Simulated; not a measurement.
# Se8Cu2Cs2Er4, a composed functional: a self-consistent calculation at fixed positions

Program: an electronic-structure code (development build), plane waves with its own PAW datasets. The cell is a known structure type with other elements put in, then strained and with its atoms displaced. It was generated, and needn't be a real material.

## Input

Lengths are in Å, energies in eV and positions fractional. Keys for the starting density, mixing and convergence are left out.

```yaml
crystal:
  lattice:
    - [4.143689, -0.004123, 0.011382]
    - [2.078823, -6.929961, -0.019998]
    - [-0.039658, -0.052881, -14.335525]
  atoms:
    - { symbol: Se, position: [0.458214, 0.124286, 0.752097] }
    - { symbol: Se, position: [0.546999, 0.888096, 0.245207] }
    - { symbol: Cu, position: [0.861505, 0.312139, 0.752442] }
    - { symbol: Cu, position: [0.165282, 0.683457, 0.245839] }
    - { symbol: Cs, position: [0.101735, 0.774793, 0.746727] }
    - { symbol: Cs, position: [0.874634, 0.236427, 0.261247] }
    - { symbol: Se, position: [0.722106, 0.531011, 0.8922] }
    - { symbol: Se, position: [0.276687, 0.453649, 0.384068] }
    - { symbol: Se, position: [0.249262, 0.473381, 0.10917] }
    - { symbol: Se, position: [0.722105, 0.545916, 0.605396] }
    - { symbol: Se, position: [0.94535, 0.992625, 0.985463] }
    - { symbol: Se, position: [0.957879, 0.991477, 0.512272] }
    - { symbol: Er, position: [0.657954, 0.729837, 0.061119] }
    - { symbol: Er, position: [0.330608, 0.289533, 0.567328] }
    - { symbol: Er, position: [0.396839, 0.272612, 0.954533] }
    - { symbol: Er, position: [0.648591, 0.712294, 0.437533] }
kpoints:
  mp_grid: { grid: [5, 3, 2], shift: [0.0, 0.0, 0.0] }
magnetization:
  spin_polarized: false
scf:
  occupations: { method: fermi_dirac }
  lower_state_search: standard
hamiltonian:
  pseudopotentials: { kind: paw }
  xc: { exchange: r2scan, correlation: pbesol }
basis:
  ecutwfc: 500
```

## Result

- Free energy: -116993.1302 eV per cell, -7312.0706 eV per atom (its zero depends on the PAW datasets)
- Energy extrapolated to zero smearing: -116992.3666 eV per cell
- Valence electrons: 272
- k-points at the start of the run: 16
- Spin: not polarised

Electrons near each atom are the smooth valence density's integral over a sphere (radii in Å: Se 1.40, Cu 1.40, Cs 1.40, Er 1.40). The spheres may overlap, only waves up to 11 Å⁻¹ are summed, and the values aren't ionic charges.

| Atom | Electrons |
|---|---|
| Se 1 | 15.17 |
| Se 2 | 15.18 |
| Cu 3 | 18.45 |
| Cu 4 | 18.50 |
| Cs 5 | 6.77 |
| Cs 6 | 6.79 |
| Se 7 | 15.22 |
| Se 8 | 15.27 |
| Se 9 | 15.31 |
| Se 10 | 15.28 |
| Se 11 | 15.21 |
| Se 12 | 15.07 |
| Er 13 | 19.90 |
| Er 14 | 19.86 |
| Er 15 | 19.96 |
| Er 16 | 19.87 |

Long-wave Fourier components of the smooth valence density, as its integral over the cell times exp(-iG·r), in electrons:

| h k l | d, Å | Re | Im |
|---|---|---|---|
| 0 0 1 | 14.335 | 2.03 | 0.39 |
| 0 0 2 | 7.168 | 19.4 | -3.35 |
| 0 1 0 | 6.928 | -33.3 | 0.85 |
| 0 1 1 | 6.256 | 60.4 | 3.25 |
| 0 1 -1 | 6.220 | -54.6 | -3.51 |
| 0 1 2 | 5.000 | 1.26 | 2.15 |
| 0 1 -2 | 4.963 | -3.93 | 1.10 |
| 0 0 3 | 4.778 | 5.29 | 5.90 |
| 1 1 0 | 3.972 | -24.4 | 11.5 |
| 1 0 0 | 3.968 | -21.6 | 9.62 |
| 0 1 3 | 3.947 | 9.27 | -3.12 |
| 0 1 -3 | 3.920 | -10.5 | -12.7 |
| 1 0 -1 | 3.831 | 22.6 | 0.96 |
| 1 1 -1 | 3.831 | -22.2 | 3.35 |

This state isn't known to be the ground state.
